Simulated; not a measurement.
# Re8B8, PBE: a self-consistent calculation at fixed positions

Program: an electronic-structure code (development build), plane waves with its own PAW datasets. The cell is strained, with displaced atoms. It was generated, and needn't be a real material.

## Input

Lengths are in Å, energies in eV and positions fractional. Keys for the starting density, mixing and convergence are left out.

```yaml
crystal:
  lattice:
    - [0.02865, 0.011891, 4.287908]
    - [5.345011, -5.337374, 2.165069]
    - [5.347001, 5.368014, -2.092874]
  atoms:
    - { symbol: Re, position: [0.003986, 0.622806, 0.379516] }
    - { symbol: Re, position: [0.636861, 0.115018, 0.618043] }
    - { symbol: Re, position: [0.740784, 0.88751, 0.119354] }
    - { symbol: Re, position: [0.627725, 0.375487, 0.886239] }
    - { symbol: Re, position: [0.001622, 0.380037, 0.625251] }
    - { symbol: Re, position: [0.377365, 0.62677, 0.123224] }
    - { symbol: Re, position: [0.251539, 0.125785, 0.879644] }
    - { symbol: Re, position: [0.365347, 0.889258, 0.375032] }
    - { symbol: B, position: [0.577156, 0.574627, 0.427769] }
    - { symbol: B, position: [0.143994, 0.070378, 0.571842] }
    - { symbol: B, position: [0.220279, 0.936298, 0.071755] }
    - { symbol: B, position: [0.146882, 0.434359, 0.925416] }
    - { symbol: B, position: [0.413604, 0.428445, 0.563827] }
    - { symbol: B, position: [0.861649, 0.570717, 0.068345] }
    - { symbol: B, position: [0.796936, 0.063888, 0.92809] }
    - { symbol: B, position: [0.870883, 0.93005, 0.432686] }
kpoints:
  mp_grid: { grid: [5, 3, 3], shift: [0.5, 0.5, 0.0] }
magnetization:
  spin_polarized: false
scf:
  occupations: { method: fermi_dirac }
  lower_state_search: "off"
hamiltonian:
  pseudopotentials: { kind: paw }
  xc: pbe
basis:
  ecutwfc: 420
```

## Result

- Free energy: -88189.1041 eV per cell, -5511.8190 eV per atom (its zero depends on the PAW datasets)
- Energy extrapolated to zero smearing: -88188.9625 eV per cell
- Valence electrons: 144
- k-points at the start of the run: 23
- Spin: not polarised

Electrons near each atom are the smooth valence density's integral over a sphere (radii in Å: Re 1.40, B 1.15). The spheres may overlap, only waves up to 11 Å⁻¹ are summed, and the values aren't ionic charges.

| Atom | Electrons |
|---|---|
| Re 1 | 13.80 |
| Re 2 | 13.79 |
| Re 3 | 13.81 |
| Re 4 | 13.77 |
| Re 5 | 13.80 |
| Re 6 | 13.77 |
| Re 7 | 13.81 |
| Re 8 | 13.81 |
| B 9 | 3.02 |
| B 10 | 3.10 |
| B 11 | 3.13 |
| B 12 | 3.10 |
| B 13 | 3.01 |
| B 14 | 3.02 |
| B 15 | 3.08 |
| B 16 | 3.11 |

Long-wave Fourier components of the smooth valence density, as its integral over the cell times exp(-iG·r), in electrons:

| h k l | d, Å | Re | Im |
|---|---|---|---|
| 0 0 1 | 7.590 | 0.62 | -0.62 |
| 0 1 0 | 7.548 | 1.82 | -0.68 |
| 0 1 -1 | 5.359 | -49.3 | 0.23 |
| 0 1 1 | 5.346 | 48.6 | -1.40 |
| 1 1 0 | 3.998 | -7.02 | 0.18 |
| 1 0 0 | 3.988 | -5.86 | -0.41 |
| 1 1 -1 | 3.973 | 7.65 | -0.03 |
| 1 0 -1 | 3.961 | -7.67 | -0.94 |
| 0 0 2 | 3.795 | 13.5 | 0.09 |
| 0 2 0 | 3.774 | 14.5 | -0.33 |
| 0 1 -2 | 3.394 | -0.62 | -0.33 |
| 0 1 2 | 3.387 | 0.84 | -1.30 |
| 0 2 -1 | 3.382 | -1.18 | 1.75 |
| 0 2 1 | 3.376 | -1.67 | -0.15 |

This state isn't known to be the ground state.
